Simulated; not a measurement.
# Cs2Cr2Cl6, r2SCAN: a self-consistent calculation at fixed positions

Program: an electronic-structure code (development build), plane waves with its own PAW datasets. The cell is a slab in vacuum. It was generated, and needn't be a real material.

## Input

Lengths are in Å, energies in eV and positions fractional. Keys for the starting density, mixing and convergence are left out.

```yaml
crystal:
  lattice:
    - [7.399169, 0.0, 0.0]
    - [3.677504, -6.394063, 0.0]
    - [0.0, 0.0, 22.03649592]
  atoms:
    - { symbol: Cs, position: [0.321569, 0.310414, 0.38572376] }
    - { symbol: Cs, position: [0.659417, 0.665847, 0.54382009] }
    - { symbol: Cr, position: [0.008026, 0.009753, 0.47847872], spin: 3.0 }
    - { symbol: Cr, position: [0.958783, 0.035468, 0.61427624], spin: -3.0 }
    - { symbol: Cl, position: [0.691666, 0.153714, 0.53778062] }
    - { symbol: Cl, position: [0.863202, 0.249846, 0.41623103] }
    - { symbol: Cl, position: [0.181419, 0.099821, 0.52047263] }
    - { symbol: Cl, position: [0.286698, 0.896382, 0.40011584] }
    - { symbol: Cl, position: [0.119489, 0.689522, 0.53867989] }
    - { symbol: Cl, position: [0.835818, 0.878264, 0.41397987] }
kpoints:
  mp_grid: { grid: [3, 3, 1], shift: [0.5, 0.0, 0.0] }
magnetization:
  spin_polarized: true
scf:
  occupations: { method: fermi_dirac }
hamiltonian:
  pseudopotentials: { kind: paw }
  xc: r2scan
efield:
  axis: 3
  dipole_correction: true
basis:
  ecutwfc: 500
```

## Result

- Free energy: -24650.7959 eV per cell, -2465.0796 eV per atom (its zero depends on the PAW datasets)
- Energy extrapolated to zero smearing: -24650.7850 eV per cell
- Valence electrons: 88
- k-points at the start of the run: 5
- Spin: collinear
- Total spin moment of the cell: about -2.0 μB

Electrons near each atom are the smooth valence density's integral over a sphere (radii in Å: Cs 1.40, Cr 1.40, Cl 1.28). The spheres may overlap, only waves up to 11 Å⁻¹ are summed, and the values aren't ionic charges. The spin moments are the program's own, from other spheres that don't overlap.

| Atom | Electrons | Spin moment, μB |
|---|---|---|
| Cs 1 | 6.67 | 0.00 |
| Cs 2 | 6.67 | 0.00 |
| Cr 3 | 14.04 | 2.27 |
| Cr 4 | 12.83 | -3.89 |
| Cl 5 | 6.26 | 0.02 |
| Cl 6 | 6.38 | 0.02 |
| Cl 7 | 6.52 | 0.03 |
| Cl 8 | 6.22 | -0.04 |
| Cl 9 | 6.23 | -0.01 |
| Cl 10 | 6.24 | -0.01 |

Long-wave Fourier components of the smooth valence density, as its integral over the cell times exp(-iG·r), in electrons:

| h k l | d, Å | Re | Im |
|---|---|---|---|
| 0 0 1 | 22.037 | -77.2 | -3.21 |
| 0 0 2 | 11.018 | 49.9 | 4.50 |
| 0 0 3 | 7.346 | -18.7 | -3.13 |
| 1 0 0 | 6.414 | 28.6 | 2.26 |
| 1 1 0 | 6.395 | 27.5 | -0.72 |
| 0 1 0 | 6.394 | 34.1 | -4.92 |
| 1 0 1 | 6.158 | -31.1 | 2.79 |
| 1 0 -1 | 6.158 | -19.6 | -7.60 |
| 1 1 1 | 6.141 | -24.1 | 7.98 |
| 1 1 -1 | 6.141 | -24.5 | -5.35 |
| 0 1 1 | 6.141 | -32.0 | 6.05 |
| 0 1 -1 | 6.141 | -27.8 | 0.73 |
| 1 0 2 | 5.543 | 25.0 | -3.83 |
| 1 0 -2 | 5.543 | 9.14 | 8.72 |

This state isn't known to be the ground state.
